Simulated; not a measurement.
# Ti4O6, ωPBEh: a self-consistent calculation at fixed positions

Program: an electronic-structure code (development build), plane waves with its own PAW datasets. The cell is strained, with displaced atoms. It was generated, and needn't be a real material.

## Input

Lengths are in Å, energies in eV and positions fractional. Keys for the starting density, mixing and convergence are left out.

```yaml
crystal:
  lattice:
    - [5.34637684, 0.01771059, 0.04844245]
    - [2.93996357, 4.50348663, 0.04294744]
    - [2.96831005, 1.61425594, 4.15334057]
  atoms:
    - { symbol: Ti, position: [0.1086035, 0.11124358, 0.07502697] }
    - { symbol: Ti, position: [0.419223, 0.39695285, 0.4034302] }
    - { symbol: Ti, position: [0.89946224, 0.89464072, 0.88607292] }
    - { symbol: Ti, position: [0.60733537, 0.58071575, 0.60639801] }
    - { symbol: O, position: [0.72283586, 0.76817387, 0.26200313] }
    - { symbol: O, position: [0.22567133, 0.68197345, 0.8179584] }
    - { symbol: O, position: [0.78125621, 0.23747589, 0.69254964] }
    - { symbol: O, position: [0.29632291, 0.20822435, 0.7407824] }
    - { symbol: O, position: [0.77428151, 0.25575638, 0.1927576] }
    - { symbol: O, position: [0.1854818, 0.75426889, 0.29986145] }
kpoints:
  mp_grid: { grid: [3, 3, 3], shift: [0, 0, 0] }
magnetization:
  spin_polarized: false
scf:
  occupations: { method: methfessel_paxton, width: 0.0211 }
hamiltonian:
  pseudopotentials: { kind: paw }
  xc: wpbeh
basis:
  ecutwfc: 420
```

## Result

The hybrid ran on the mesh above. Its free energy and density were then corrected to a 4×4×5 mesh, by adding the change that a PBE run showed between the two meshes.

- Free energy: -13378.8551 eV per cell, -1337.8855 eV per atom (its zero depends on the PAW datasets)
- Valence electrons: 84
- k-points at the start of the run: 14
- Spin: not polarised

Electrons near each atom are the smooth valence density's integral over a sphere (radii in Å: Ti 1.40, O 0.95). The spheres may overlap, only waves up to 11 Å⁻¹ are summed, and the values aren't ionic charges.

| Atom | Electrons |
|---|---|
| Ti 1 | 17.02 |
| Ti 2 | 15.79 |
| Ti 3 | 16.34 |
| Ti 4 | 16.06 |
| O 5 | 6.53 |
| O 6 | 6.52 |
| O 7 | 6.69 |
| O 8 | 6.90 |
| O 9 | 6.70 |
| O 10 | 6.31 |

Long-wave Fourier components of the smooth valence density, as its integral over the cell times exp(-iG·r), in electrons:

| h k l | d, Å | Re | Im |
|---|---|---|---|
| 1 1 1 | 4.501 | -2.80 | -0.84 |
| 0 1 0 | 4.182 | -0.91 | -1.53 |
| 1 0 0 | 4.155 | 1.69 | 1.33 |
| 0 0 1 | 4.120 | 0.20 | 1.97 |
| 0 1 1 | 3.686 | 20.1 | 0.22 |
| 1 0 1 | 3.678 | 20.7 | -2.43 |
| 1 1 0 | 3.632 | 19.3 | 2.69 |
| 1 2 1 | 2.681 | -28.8 | -3.04 |
| 1 1 2 | 2.666 | -27.6 | -3.80 |
| 2 1 1 | 2.664 | -28.8 | 0.28 |
| 1 -1 0 | 2.545 | 17.6 | -2.09 |
| 0 1 -1 | 2.512 | 16.0 | 0.30 |
| 1 0 -1 | 2.502 | 17.3 | -1.86 |
| 1 2 2 | 2.306 | -2.47 | -3.08 |

This state isn't known to be the ground state.
